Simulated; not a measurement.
# RbB2Dy, a composed functional: a self-consistent calculation at fixed positions

Program: an electronic-structure code (development build), plane waves with its own PAW datasets. The cell is a known structure type with other elements put in, at an estimated volume. It was generated, and needn't be a real material.

## Input

Lengths are in Å, energies in eV and positions fractional. Keys for the starting density, mixing and convergence are left out.

```yaml
crystal:
  lattice:
    - [3.404546, 0.0, 0.0]
    - [-1.702273, 2.948425, 0.0]
    - [-1.702273, 0.982808, 6.326458]
  atoms:
    - { symbol: Rb, position: [0.0, 0.0, 0.0] }
    - { symbol: B, position: [0.223, 0.777, 0.669] }
    - { symbol: B, position: [0.777, 0.223, 0.331] }
    - { symbol: Dy, position: [0.5, 0.5, 0.5] }
kpoints:
  mp_grid: { grid: [6, 6, 3], shift: [0.0, 0.0, 0.0] }
magnetization:
  spin_polarized: false
scf:
  occupations: { method: fermi_dirac }
  lower_state_search: "off"
hamiltonian:
  pseudopotentials: { kind: paw }
  xc: { exchange: { b88: 0.6, pbe: 0.4 }, correlation: lyp }
basis:
  ecutwfc: 420
```

## Result

- Free energy: -14191.6534 eV per cell, -3547.9134 eV per atom (its zero depends on the PAW datasets)
- Energy extrapolated to zero smearing: -14191.3965 eV per cell
- Valence electrons: 35
- k-points at the start of the run: 34
- Spin: not polarised

Electrons near each atom are the smooth valence density's integral over a sphere (radii in Å: Rb 1.40, B 1.15, Dy 1.40). The spheres may overlap, only waves up to 11 Å⁻¹ are summed, and the values aren't ionic charges.

| Atom | Electrons |
|---|---|
| Rb 1 | 7.64 |
| B 2 | 2.83 |
| B 3 | 2.83 |
| Dy 4 | 18.75 |

Long-wave Fourier components of the smooth valence density, as its integral over the cell times exp(-iG·r), in electrons:

| h k l | d, Å | Re | Im |
|---|---|---|---|
| 0 0 1 | 6.327 | -13.0 | 0.00 |
| 0 0 2 | 3.163 | 16.0 | 0.00 |
| 0 1 0 | 2.913 | -7.80 | 0.00 |
| 1 0 0 | 2.913 | -7.80 | 0.00 |
| 1 -1 -1 | 2.913 | -7.80 | 0.00 |
| 0 1 1 | 2.816 | 13.4 | 0.00 |
| 1 0 -1 | 2.816 | 13.4 | 0.00 |
| 1 -1 0 | 2.816 | 13.4 | 0.00 |
| 0 1 -1 | 2.504 | 15.7 | 0.00 |
| 1 0 1 | 2.504 | 15.7 | 0.00 |
| 1 -1 -2 | 2.504 | 15.7 | 0.00 |
| 0 1 2 | 2.329 | -6.21 | 0.00 |
| 1 0 -2 | 2.329 | -6.21 | 0.00 |
| 1 -1 1 | 2.329 | -6.21 | 0.00 |

This state isn't known to be the ground state.
